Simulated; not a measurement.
# Tb4Se3N2, PBEsol: a self-consistent calculation at fixed positions

Program: an electronic-structure code (development build), plane waves with its own PAW datasets. The cell is strained, with displaced atoms. It was generated, and needn't be a real material.

## Input

Lengths are in Å, energies in eV and positions fractional. Keys for the starting density, mixing and convergence are left out.

```yaml
crystal:
  lattice:
    - [-0.055339, 4.001158, -0.019412]
    - [6.695706, -2.094161, -0.009939]
    - [0.028548, 2.03891, -7.925324]
  atoms:
    - { symbol: Tb, position: [0.134877, 0.870447, 0.638801] }
    - { symbol: Tb, position: [0.863691, 0.13062, 0.359395] }
    - { symbol: Se, position: [0.991079, 0.993863, 0.000901] }
    - { symbol: "N", position: [0.288046, 0.947866, 0.364877] }
    - { symbol: "N", position: [0.703972, 0.072839, 0.633013] }
    - { symbol: Se, position: [0.391141, 0.564358, 0.778169] }
    - { symbol: Se, position: [0.594597, 0.436933, 0.239097] }
    - { symbol: Tb, position: [0.285423, 0.730556, 0.146452] }
    - { symbol: Tb, position: [0.710298, 0.263587, 0.843791] }
kpoints:
  mp_grid: { grid: [5, 3, 3], shift: [0.5, 0.5, 0.0] }
magnetization:
  spin_polarized: false
scf:
  occupations: { method: fermi_dirac }
  lower_state_search: "off"
hamiltonian:
  pseudopotentials: { kind: paw }
  xc: pbesol
basis:
  ecutwfc: 420
```

## Result

- Free energy: -56373.3682 eV per cell, -6263.7076 eV per atom (its zero depends on the PAW datasets)
- Energy extrapolated to zero smearing: -56371.8539 eV per cell
- Valence electrons: 134
- k-points at the start of the run: 23
- Spin: not polarised

Electrons near each atom are the smooth valence density's integral over a sphere (radii in Å: Tb 1.40, Se 1.40, N 1.02). The spheres may overlap, only waves up to 11 Å⁻¹ are summed, and the values aren't ionic charges.

| Atom | Electrons |
|---|---|
| Tb 1 | 16.95 |
| Tb 2 | 17.00 |
| Se 3 | 15.11 |
| N 4 | 4.78 |
| N 5 | 4.84 |
| Se 6 | 15.05 |
| Se 7 | 15.03 |
| Tb 8 | 16.87 |
| Tb 9 | 16.96 |

Long-wave Fourier components of the smooth valence density, as its integral over the cell times exp(-iG·r), in electrons:

| h k l | d, Å | Re | Im |
|---|---|---|---|
| 0 0 1 | 7.915 | 10.3 | 0.16 |
| 0 1 0 | 6.666 | 15.8 | -0.05 |
| 0 1 1 | 5.125 | -10.8 | 2.53 |
| 0 1 -1 | 5.073 | -9.80 | 1.89 |
| 0 0 2 | 3.958 | -26.9 | 1.91 |
| 1 -1 1 | 3.757 | 5.99 | 0.21 |
| 1 -1 0 | 3.745 | -7.99 | 0.48 |
| 1 0 1 | 3.707 | -0.40 | -0.69 |
| 1 0 0 | 3.687 | 1.66 | -0.25 |
| 0 1 2 | 3.418 | 66.5 | 0.48 |
| 0 1 -2 | 3.388 | -7.22 | 4.14 |
| 0 2 0 | 3.333 | 7.20 | -0.82 |
| 1 -1 2 | 3.126 | -6.35 | 2.04 |
| 1 -1 -1 | 3.106 | 2.35 | 3.64 |

This state isn't known to be the ground state.
